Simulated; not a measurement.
# LuAl8Fe4, r2SCAN: a self-consistent calculation at fixed positions

Program: an electronic-structure code (development build), plane waves with its own PAW datasets. The cell is a slab in vacuum. It was generated, and needn't be a real material.

## Input

Lengths are in Å, energies in eV and positions fractional. Keys for the starting density, mixing and convergence are left out.

```yaml
crystal:
  lattice:
    - [6.474037, 0.0, 0.0]
    - [-0.663424, 6.490677, 0.0]
    - [0.0, 0.0, 20.50742634]
  atoms:
    - { symbol: Lu, position: [0.813564, 0.136303, 0.51423363] }
    - { symbol: Al, position: [0.563765, 0.475036, 0.5705897] }
    - { symbol: Al, position: [0.763777, 0.777936, 0.414484] }
    - { symbol: Al, position: [0.148885, 0.862998, 0.45867894] }
    - { symbol: Al, position: [0.182643, 0.221382, 0.42445213] }
    - { symbol: Al, position: [0.088752, 0.925982, 0.58551601] }
    - { symbol: Al, position: [0.185259, 0.501344, 0.52327403] }
    - { symbol: Al, position: [0.567069, 0.432015, 0.44176608] }
    - { symbol: Al, position: [0.474356, 0.829548, 0.51155323] }
    - { symbol: Fe, position: [0.469929, 0.021383, 0.4272903] }
    - { symbol: Fe, position: [0.852326, 0.655463, 0.5149369] }
    - { symbol: Fe, position: [0.347496, 0.168003, 0.51551065] }
    - { symbol: Fe, position: [0.976066, 0.524129, 0.4290516] }
kpoints:
  mp_grid: { grid: [3, 3, 1], shift: [0.5, 0.5, 0.0] }
magnetization:
  spin_polarized: false
scf:
  occupations: { method: fermi_dirac }
  lower_state_search: "off"
hamiltonian:
  pseudopotentials: { kind: paw }
  xc: r2scan
efield:
  axis: 3
  dipole_correction: true
  amplitude: 0.202
basis:
  ecutwfc: 500
```

## Result

- Free energy: -37000.7723 eV per cell, -2846.2133 eV per atom (its zero depends on the PAW datasets)
- Energy extrapolated to zero smearing: -37000.5603 eV per cell
- Valence electrons: 113
- k-points at the start of the run: 5
- Spin: not polarised

Electrons near each atom are the smooth valence density's integral over a sphere (radii in Å: Lu 1.40, Al 1.40, Fe 1.40). The spheres may overlap, only waves up to 11 Å⁻¹ are summed, and the values aren't ionic charges.

| Atom | Electrons |
|---|---|
| Lu 1 | 22.89 |
| Al 2 | 2.10 |
| Al 3 | 2.38 |
| Al 4 | 2.67 |
| Al 5 | 2.49 |
| Al 6 | 1.92 |
| Al 7 | 2.31 |
| Al 8 | 2.12 |
| Al 9 | 2.61 |
| Fe 10 | 16.10 |
| Fe 11 | 16.16 |
| Fe 12 | 16.18 |
| Fe 13 | 16.04 |

Long-wave Fourier components of the smooth valence density, as its integral over the cell times exp(-iG·r), in electrons:

| h k l | d, Å | Re | Im |
|---|---|---|---|
| 0 0 1 | 20.507 | -106 | -9.91 |
| 0 0 2 | 10.254 | 88.3 | 16.3 |
| 0 0 3 | 6.836 | -64.7 | -16.8 |
| 0 1 0 | 6.491 | 12.8 | -14.2 |
| 1 0 0 | 6.441 | 8.21 | 16.7 |
| 0 1 1 | 6.188 | -11.0 | 15.1 |
| 0 1 -1 | 6.188 | -14.0 | 13.3 |
| 1 0 1 | 6.145 | -9.58 | -15.9 |
| 1 0 -1 | 6.145 | -6.60 | -17.5 |
| 0 1 2 | 5.484 | 8.94 | -16.0 |
| 0 1 -2 | 5.484 | 14.7 | -12.5 |
| 1 0 2 | 5.454 | 10.9 | 15.0 |
| 1 0 -2 | 5.454 | 4.70 | 17.8 |
| 0 0 4 | 5.127 | 41.6 | 11.2 |

This state isn't known to be the ground state.
